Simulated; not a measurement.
# Ni2SnMn, LDA +U: a self-consistent calculation at fixed positions

Program: an electronic-structure code (development build), plane waves with its own PAW datasets. The cell matches entry 1538638 of the Crystallography Open Database, at 0.996 times its volume per atom.

## Input

Lengths are in Å, energies in eV and positions fractional. Keys for the starting density, mixing and convergence are left out.

```yaml
crystal:
  lattice:
    - [0.0, 3.01980943, 3.01980943]
    - [3.01980943, 0.0, 3.01980943]
    - [3.01980943, 3.01980943, 0.0]
  atoms:
    - { symbol: Ni, position: [0.25, 0.25, 0.25], spin: 2, spin_axis: [1.0, 0.0, 0.0] }
    - { symbol: Ni, position: [0.75, 0.75, 0.75], spin: 2, spin_axis: [-0.5, 0.86602, 0.0] }
    - { symbol: Sn, position: [0.5, 0.5, 0.5] }
    - { symbol: Mn, position: [0.0, 0.0, 0.0], spin: 4.5, spin_axis: [-0.49999, -0.86603, 0.0] }
kpoints:
  mp_grid: { grid: [5, 5, 5], shift: [0.0, 0.0, 0.0] }
magnetization:
  noncollinear: true
  spin_orbit: false
scf:
  occupations: { method: fermi_dirac }
hamiltonian:
  pseudopotentials: { kind: paw }
  xc: lda
  hubbard:
    projectors: all-electron-ortho-atomic
    sites:
      - { species: Mn, l: d, u_eff: 5.81 }
      - { species: Ni, l: d, u_eff: 1.62 }
basis:
  ecutwfc: 420
```

## Result

- Free energy: -21264.3367 eV per cell, -5316.0842 eV per atom (its zero depends on the PAW datasets)
- Energy extrapolated to zero smearing: -21264.3078 eV per cell
- Valence electrons: 65
- k-points at the start of the run: 75
- Spin: spinor wavefunctions
- Total spin moment of the cell: about (-2.3, -4.0, 0.0) μB

Electrons near each atom are the smooth valence density's integral over a sphere (radii in Å: Ni 1.38, Sn 1.40, Mn 1.40). The spheres may overlap, only waves up to 11 Å⁻¹ are summed, and the values aren't ionic charges. The spin moments are the program's own, under a smooth weight round each atom that overlaps its neighbours', so an atom can show some of a neighbour's spin and they needn't add up to the total.

| Atom | Electrons | Spin moment (x, y, z), μB |
|---|---|---|
| Ni 1 | 17.88 | -0.06, -0.11, 0.00 |
| Ni 2 | 17.88 | -0.06, -0.11, 0.00 |
| Sn 3 | 12.65 | 0.01, 0.02, 0.00 |
| Mn 4 | 14.32 | -2.02, -3.50, 0.00 |

Eigenvalues of the Hubbard occupation matrices (spin and orbital together):

- Ni 1 3d: 0.90 0.90 0.90 0.90 0.90 0.91 0.91 0.91 0.94 0.94
- Ni 2 3d: 0.90 0.90 0.90 0.90 0.90 0.91 0.91 0.91 0.94 0.94
- Mn 4 3d: 0.05 0.05 0.11 0.11 0.11 0.98 0.98 0.98 0.99 0.99

Long-wave Fourier components of the smooth valence density, as its integral over the cell times exp(-iG·r), in electrons:

| h k l | d, Å | Re | Im |
|---|---|---|---|
| 0 0 1 | 3.487 | 2.01 | 0.00 |
| 0 1 0 | 3.487 | 2.01 | 0.00 |
| 1 0 0 | 3.487 | 2.01 | 0.00 |
| 1 1 1 | 3.487 | 2.01 | 0.00 |
| 0 1 1 | 3.020 | -8.91 | 0.00 |
| 1 0 1 | 3.020 | -8.91 | 0.00 |
| 1 1 0 | 3.020 | -8.91 | 0.00 |
| 0 1 -1 | 2.135 | 35.8 | 0.00 |
| 1 0 -1 | 2.135 | 35.8 | 0.00 |
| 1 1 2 | 2.135 | 35.8 | 0.00 |
| 1 2 1 | 2.135 | 35.8 | 0.00 |
| 1 -1 0 | 2.135 | 35.8 | 0.00 |
| 2 1 1 | 2.135 | 35.8 | 0.00 |
| 0 1 2 | 1.821 | 2.25 | 0.00 |

This state isn't known to be the ground state.
